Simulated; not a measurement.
# Rh8Ge8Sm4, PBE: a self-consistent calculation at fixed positions

Program: an electronic-structure code (development build), plane waves with its own PAW datasets. The cell is a slab in vacuum. It was generated, and needn't be a real material.

## Input

Lengths are in Å, energies in eV and positions fractional. Keys for the starting density, mixing and convergence are left out.

```yaml
crystal:
  lattice:
    - [4.100915, 0.0, 0.0]
    - [2.075712, -5.526681, 0.0]
    - [0.0, 0.0, 27.946706]
  atoms:
    - { symbol: Rh, position: [0.890928, 0.246616, 0.11506] }
    - { symbol: Rh, position: [0.007744, 0.992047, 0.252187] }
    - { symbol: Rh, position: [0.149435, 0.685122, 0.389208] }
    - { symbol: Rh, position: [0.303992, 0.4351, 0.522282] }
    - { symbol: Rh, position: [0.315261, 0.379856, 0.046951] }
    - { symbol: Rh, position: [0.456077, 0.110476, 0.180222] }
    - { symbol: Rh, position: [0.54, 0.819235, 0.323582] }
    - { symbol: Rh, position: [0.782693, 0.534213, 0.45091] }
    - { symbol: Ge, position: [0.69043, 0.632512, 0.070047] }
    - { symbol: Ge, position: [0.819961, 0.336616, 0.200731] }
    - { symbol: Ge, position: [0.985159, 0.065722, 0.337192] }
    - { symbol: Ge, position: [0.122514, 0.764298, 0.469453] }
    - { symbol: Ge, position: [0.502503, 0.045927, 0.101494] }
    - { symbol: Ge, position: [0.617789, 0.758164, 0.240031] }
    - { symbol: Ge, position: [0.746738, 0.482064, 0.37556] }
    - { symbol: Ge, position: [0.889373, 0.220743, 0.509009] }
    - { symbol: Sm, position: [0.016362, 0.978541, 0.021291] }
    - { symbol: Sm, position: [0.138519, 0.677873, 0.150332] }
    - { symbol: Sm, position: [0.331354, 0.403141, 0.283467] }
    - { symbol: Sm, position: [0.447235, 0.12731, 0.418658] }
kpoints:
  mp_grid: { grid: [5, 3, 1], shift: [0.5, 0.5, 0.0] }
magnetization:
  spin_polarized: false
scf:
  occupations: { method: fermi_dirac }
  lower_state_search: "off"
hamiltonian:
  pseudopotentials: { kind: paw }
  xc: pbe
basis:
  ecutwfc: 420
```

## Result

- Free energy: -118553.1641 eV per cell, -5927.6582 eV per atom (its zero depends on the PAW datasets)
- Energy extrapolated to zero smearing: -118551.4599 eV per cell
- Valence electrons: 312
- k-points at the start of the run: 8
- Spin: not polarised

Electrons near each atom are the smooth valence density's integral over a sphere (radii in Å: Rh 1.40, Ge 1.40, Sm 1.40). The spheres may overlap, only waves up to 11 Å⁻¹ are summed, and the values aren't ionic charges.

| Atom | Electrons |
|---|---|
| Rh 1 | 16.58 |
| Rh 2 | 16.51 |
| Rh 3 | 16.66 |
| Rh 4 | 16.29 |
| Rh 5 | 16.27 |
| Rh 6 | 16.57 |
| Rh 7 | 16.60 |
| Rh 8 | 16.78 |
| Ge 9 | 13.22 |
| Ge 10 | 13.47 |
| Ge 11 | 13.47 |
| Ge 12 | 13.48 |
| Ge 13 | 13.83 |
| Ge 14 | 13.42 |
| Ge 15 | 13.94 |
| Ge 16 | 13.18 |
| Sm 17 | 13.72 |
| Sm 18 | 13.75 |
| Sm 19 | 13.74 |
| Sm 20 | 13.76 |

Long-wave Fourier components of the smooth valence density, as its integral over the cell times exp(-iG·r), in electrons:

| h k l | d, Å | Re | Im |
|---|---|---|---|
| 0 0 1 | 27.947 | -25.5 | -180 |
| 0 0 2 | 13.973 | 23.2 | -6.67 |
| 0 0 3 | 9.316 | -22.8 | -56.1 |
| 0 0 4 | 6.987 | 11.7 | -12.6 |
| 0 0 5 | 5.589 | -17.9 | -21.6 |
| 0 1 0 | 5.527 | -6.40 | -11.5 |
| 0 1 1 | 5.422 | 27.9 | -25.1 |
| 0 1 -1 | 5.422 | 24.6 | -1.86 |
| 0 1 2 | 5.139 | -63.7 | -16.8 |
| 0 1 -2 | 5.139 | 2.14 | -4.62 |
| 0 1 3 | 4.753 | 18.6 | 42.8 |
| 0 1 -3 | 4.753 | 11.1 | 7.32 |
| 0 0 6 | 4.658 | 4.44 | -20.3 |
| 0 1 4 | 4.335 | -6.67 | -6.32 |

This state isn't known to be the ground state.
